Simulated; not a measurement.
# In2ZnSb4, a composed functional: a self-consistent calculation at fixed positions

Program: an electronic-structure code (development build), plane waves with its own PAW datasets. The cell is a known structure type with other elements put in, at an estimated volume. It was generated, and needn't be a real material.

## Input

Lengths are in Å, energies in eV and positions fractional. Keys for the starting density, mixing and convergence are left out.

```yaml
crystal:
  lattice:
    - [0.0, 5.877875, 0.0]
    - [5.877875, 0.0, 0.0]
    - [2.938938, 2.938938, -5.875955]
  atoms:
    - { symbol: In, position: [0.5, 0.5, 0.0] }
    - { symbol: In, position: [0.75, 0.25, 0.5] }
    - { symbol: Zn, position: [0.0, 0.0, 0.0] }
    - { symbol: Sb, position: [0.375, 0.375, 0.75] }
    - { symbol: Sb, position: [0.625, 0.125, 0.25] }
    - { symbol: Sb, position: [0.875, 0.875, 0.75] }
    - { symbol: Sb, position: [0.125, 0.625, 0.25] }
kpoints:
  mp_grid: { grid: [4, 4, 3], shift: [0.5, 0.5, 0.5] }
magnetization:
  spin_polarized: false
scf:
  occupations: { method: fermi_dirac }
  lower_state_search: "off"
hamiltonian:
  pseudopotentials: { kind: paw }
  xc: { exchange: { b88: 0.34, slater: 0.66 }, correlation: pbe }
basis:
  ecutwfc: 420
```

## Result

- Free energy: -39618.2279 eV per cell, -5659.7468 eV per atom (its zero depends on the PAW datasets)
- Energy extrapolated to zero smearing: -39618.1641 eV per cell
- Valence electrons: 98
- k-points at the start of the run: 24
- Spin: not polarised

Electrons near each atom are the smooth valence density's integral over a sphere (radii in Å: In 1.40, Zn 1.40, Sb 1.40). The spheres may overlap, only waves up to 11 Å⁻¹ are summed, and the values aren't ionic charges.

| Atom | Electrons |
|---|---|
| In 1 | 11.96 |
| In 2 | 11.96 |
| Zn 3 | 11.52 |
| Sb 4 | 13.26 |
| Sb 5 | 13.26 |
| Sb 6 | 13.26 |
| Sb 7 | 13.26 |

Long-wave Fourier components of the smooth valence density, as its integral over the cell times exp(-iG·r), in electrons:

| h k l | d, Å | Re | Im |
|---|---|---|---|
| 0 0 1 | 5.876 | 10.7 | 0.00 |
| 0 1 0 | 5.257 | -0.08 | -10.5 |
| 0 1 1 | 5.257 | -0.08 | 10.5 |
| 1 0 0 | 5.257 | -0.08 | 10.5 |
| 1 0 1 | 5.257 | -0.08 | -10.5 |
| 1 -1 0 | 4.156 | 9.77 | 0.00 |
| 1 1 1 | 4.156 | 9.77 | 0.00 |
| 1 -1 1 | 3.393 | 25.6 | 38.9 |
| 1 -1 -1 | 3.393 | 25.6 | -38.9 |
| 1 1 0 | 3.393 | 25.6 | 38.9 |
| 1 1 2 | 3.393 | 25.6 | -38.9 |
| 0 1 2 | 3.260 | 0.71 | -8.05 |
| 0 1 -1 | 3.260 | 0.71 | 8.06 |
| 1 0 2 | 3.260 | 0.71 | 8.06 |

This state isn't known to be the ground state.
